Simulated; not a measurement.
# Li2Tb2N4, PBE: a self-consistent calculation at fixed positions

Program: an electronic-structure code (development build), plane waves with its own PAW datasets. The cell is a known structure type with other elements put in, at an estimated volume. It was generated, and needn't be a real material.

## Input

Lengths are in Å, energies in eV and positions fractional. Keys for the starting density, mixing and convergence are left out.

```yaml
crystal:
  lattice:
    - [0.0, 4.46933513, 0.0]
    - [4.46933513, 0.0, 0.0]
    - [2.23466806, 2.23466806, -5.62069177]
  atoms:
    - { symbol: Li, position: [0.625, 0.375, 0.25] }
    - { symbol: Li, position: [0.375, 0.625, 0.75] }
    - { symbol: Tb, position: [0.875, 0.125, 0.75] }
    - { symbol: Tb, position: [0.125, 0.875, 0.25] }
    - { symbol: "N", position: [0.33425, 0.08425, 0.8315] }
    - { symbol: "N", position: [0.08425, 0.33425, 0.3315] }
    - { symbol: "N", position: [0.66575, 0.91575, 0.1685] }
    - { symbol: "N", position: [0.91575, 0.66575, 0.6685] }
kpoints:
  mp_grid: { grid: [4, 4, 3], shift: [0.5, 0.5, 0.5] }
magnetization:
  spin_polarized: true
scf:
  occupations: { method: fermi_dirac }
hamiltonian:
  pseudopotentials: { kind: paw }
  xc: pbe
basis:
  ecutwfc: 420
```

## Result

- Free energy: -21837.8040 eV per cell, -2729.7255 eV per atom (its zero depends on the PAW datasets)
- Energy extrapolated to zero smearing: -21837.7182 eV per cell
- Valence electrons: 64
- k-points at the start of the run: 16
- Spin: collinear
- Total spin moment of the cell: about 11.7 μB

Electrons near each atom are the smooth valence density's integral over a sphere (radii in Å: Li 1.40, Tb 1.40, N 1.02). The spheres may overlap, only waves up to 11 Å⁻¹ are summed, and the values aren't ionic charges. The spin moments are the program's own, from other spheres that don't overlap.

| Atom | Electrons | Spin moment, μB |
|---|---|---|
| Li 1 | 2.82 | 0.01 |
| Li 2 | 2.82 | 0.01 |
| Tb 3 | 16.98 | 6.08 |
| Tb 4 | 16.98 | 6.08 |
| N 5 | 4.70 | -0.18 |
| N 6 | 4.70 | -0.18 |
| N 7 | 4.70 | -0.18 |
| N 8 | 4.70 | -0.18 |

Long-wave Fourier components of the smooth valence density, as its integral over the cell times exp(-iG·r), in electrons:

| h k l | d, Å | Re | Im |
|---|---|---|---|
| 0 1 0 | 4.153 | 19.8 | 0.00 |
| 0 1 1 | 4.153 | 19.8 | 0.00 |
| 1 0 0 | 4.153 | 19.8 | 0.00 |
| 1 0 1 | 4.153 | -19.8 | 0.00 |
| 0 1 2 | 2.871 | -6.48 | 0.00 |
| 1 0 2 | 2.871 | -6.48 | 0.00 |
| 0 1 -1 | 2.871 | -6.48 | 0.00 |
| 1 0 -1 | 2.871 | 6.48 | 0.00 |
| 0 0 2 | 2.810 | -32.2 | 0.00 |
| 1 -1 1 | 2.755 | -13.8 | 0.00 |
| 1 -1 -1 | 2.755 | 13.8 | 0.00 |
| 1 1 0 | 2.755 | 13.8 | 0.00 |
| 1 1 2 | 2.755 | -13.8 | 0.00 |
| 0 2 1 | 2.235 | 30.2 | 0.00 |

This state isn't known to be the ground state. An open f shell has many self-consistent states, and a run often ends in a higher one.
